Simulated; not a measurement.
# NaF6Br, PBE: a self-consistent calculation at fixed positions

Program: an electronic-structure code (development build), plane waves with its own PAW datasets. The cell is a known structure type with other elements put in, then strained and with its atoms displaced. It was generated, and needn't be a real material.

## Input

Lengths are in Å, energies in eV and positions fractional. Keys for the starting density, mixing and convergence are left out.

```yaml
crystal:
  lattice:
    - [0.032736, 4.059664, 3.980378]
    - [3.842779, 0.084237, 3.928876]
    - [3.799728, 3.965112, 0.127288]
  atoms:
    - { symbol: Na, position: [0.506907, 0.500716, 0.50444] }
    - { symbol: F, position: [0.788028, 0.194066, 0.204124] }
    - { symbol: F, position: [0.204105, 0.788683, 0.209055] }
    - { symbol: F, position: [0.204808, 0.803863, 0.79019] }
    - { symbol: F, position: [0.797265, 0.204195, 0.802126] }
    - { symbol: F, position: [0.19659, 0.210031, 0.80255] }
    - { symbol: F, position: [0.797269, 0.799475, 0.208507] }
    - { symbol: Br, position: [0.002215, 0.001437, 0.007553] }
kpoints:
  mp_grid: { grid: [4, 4, 4], shift: [0.5, 0.0, 0.5] }
magnetization:
  spin_polarized: false
scf:
  occupations: { method: fermi_dirac }
  lower_state_search: "off"
hamiltonian:
  pseudopotentials: { kind: paw }
  xc: pbe
basis:
  ecutwfc: 420
```

## Result

- Free energy: -9102.4669 eV per cell, -1137.8084 eV per atom (its zero depends on the PAW datasets)
- Energy extrapolated to zero smearing: -9102.4669 eV per cell
- Valence electrons: 58
- k-points at the start of the run: 32
- Spin: not polarised

Electrons near each atom are the smooth valence density's integral over a sphere (radii in Å: Na 1.40, F 0.96, Br 1.40). The spheres may overlap, only waves up to 11 Å⁻¹ are summed, and the values aren't ionic charges.

| Atom | Electrons |
|---|---|
| Na 1 | 8.36 |
| F 2 | 7.09 |
| F 3 | 6.96 |
| F 4 | 7.00 |
| F 5 | 6.94 |
| F 6 | 6.99 |
| F 7 | 6.99 |
| Br 8 | 14.33 |

Long-wave Fourier components of the smooth valence density, as its integral over the cell times exp(-iG·r), in electrons:

| h k l | d, Å | Re | Im |
|---|---|---|---|
| 1 1 1 | 4.580 | 8.68 | 0.36 |
| 1 0 0 | 4.527 | 7.36 | 0.34 |
| 0 1 0 | 4.454 | 7.52 | 0.07 |
| 0 0 1 | 4.387 | 7.05 | -0.09 |
| 1 0 1 | 3.967 | 25.0 | -0.02 |
| 1 1 0 | 3.887 | 24.9 | 0.25 |
| 0 1 1 | 3.804 | 24.9 | -1.57 |
| 2 1 1 | 2.842 | 1.80 | 0.18 |
| 1 -1 0 | 2.750 | 1.43 | 0.31 |
| 1 2 1 | 2.746 | 2.16 | -0.36 |
| 1 1 2 | 2.741 | 1.80 | -1.81 |
| 0 1 -1 | 2.716 | 1.22 | -0.44 |
| 1 0 -1 | 2.692 | 1.30 | -0.25 |
| 2 1 2 | 2.411 | -5.59 | 1.22 |

This state isn't known to be the ground state.
